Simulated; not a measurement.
# YSiCo, PBE: a self-consistent calculation at fixed positions

Program: an electronic-structure code (development build), plane waves with its own PAW datasets. The cell is a known structure type with other elements put in, at an estimated volume. It was generated, and needn't be a real material.

## Input

Lengths are in Å, energies in eV and positions fractional. Keys for the starting density, mixing and convergence are left out.

```yaml
crystal:
  lattice:
    - [0.0, 2.936744, 2.936744]
    - [2.936744, 0.0, 2.936744]
    - [2.936744, 2.936744, 0.0]
  atoms:
    - { symbol: "Y", position: [0.5, 0.5, 0.5] }
    - { symbol: Si, position: [0.0, 0.0, 0.0] }
    - { symbol: Co, position: [0.25, 0.25, 0.25] }
kpoints:
  mp_grid: { grid: [5, 5, 5], shift: [0.0, 0.0, 0.0] }
magnetization:
  spin_polarized: false
scf:
  occupations: { method: fermi_dirac, width: 0.1443 }
  lower_state_search: "off"
hamiltonian:
  pseudopotentials: { kind: paw }
  xc: pbe
basis:
  ecutwfc: 420
```

## Result

- Free energy: -9611.5209 eV per cell, -3203.8403 eV per atom (its zero depends on the PAW datasets)
- Energy extrapolated to zero smearing: -9611.3864 eV per cell
- Valence electrons: 32
- k-points at the start of the run: 10
- Spin: not polarised

Electrons near each atom are the smooth valence density's integral over a sphere (radii in Å: Y 1.40, Si 1.40, Co 1.39). The spheres may overlap, only waves up to 11 Å⁻¹ are summed, and the values aren't ionic charges.

| Atom | Electrons |
|---|---|
| Y 1 | 9.35 |
| Si 2 | 3.53 |
| Co 3 | 17.08 |

Long-wave Fourier components of the smooth valence density, as the integral over the cell of the density times exp(-iG·r), in electrons:

| h k l | d, Å | Re | Im |
|---|---|---|---|
| 0 1 0 | 3.391 | -4.56 | -13.4 |
| 1 0 0 | 3.391 | -4.56 | -13.4 |
| 0 0 1 | 3.391 | -4.56 | -13.4 |
| 1 1 1 | 3.391 | -4.56 | 13.4 |
| 0 1 1 | 2.937 | -6.35 | 0.00 |
| 1 0 1 | 2.937 | -6.35 | 0.00 |
| 1 1 0 | 2.937 | -6.35 | 0.00 |
| 0 1 -1 | 2.077 | 13.0 | 0.00 |
| 1 0 -1 | 2.077 | 13.0 | 0.00 |
| 1 1 2 | 2.077 | 13.0 | 0.00 |
| 1 2 1 | 2.077 | 13.0 | 0.00 |
| 1 -1 0 | 2.077 | 13.0 | 0.00 |
| 2 1 1 | 2.077 | 13.0 | 0.00 |
| 0 2 1 | 1.771 | -2.29 | 8.47 |

This state isn't known to be the ground state. Spin polarisation was switched off, and a magnetic state may lie much lower.
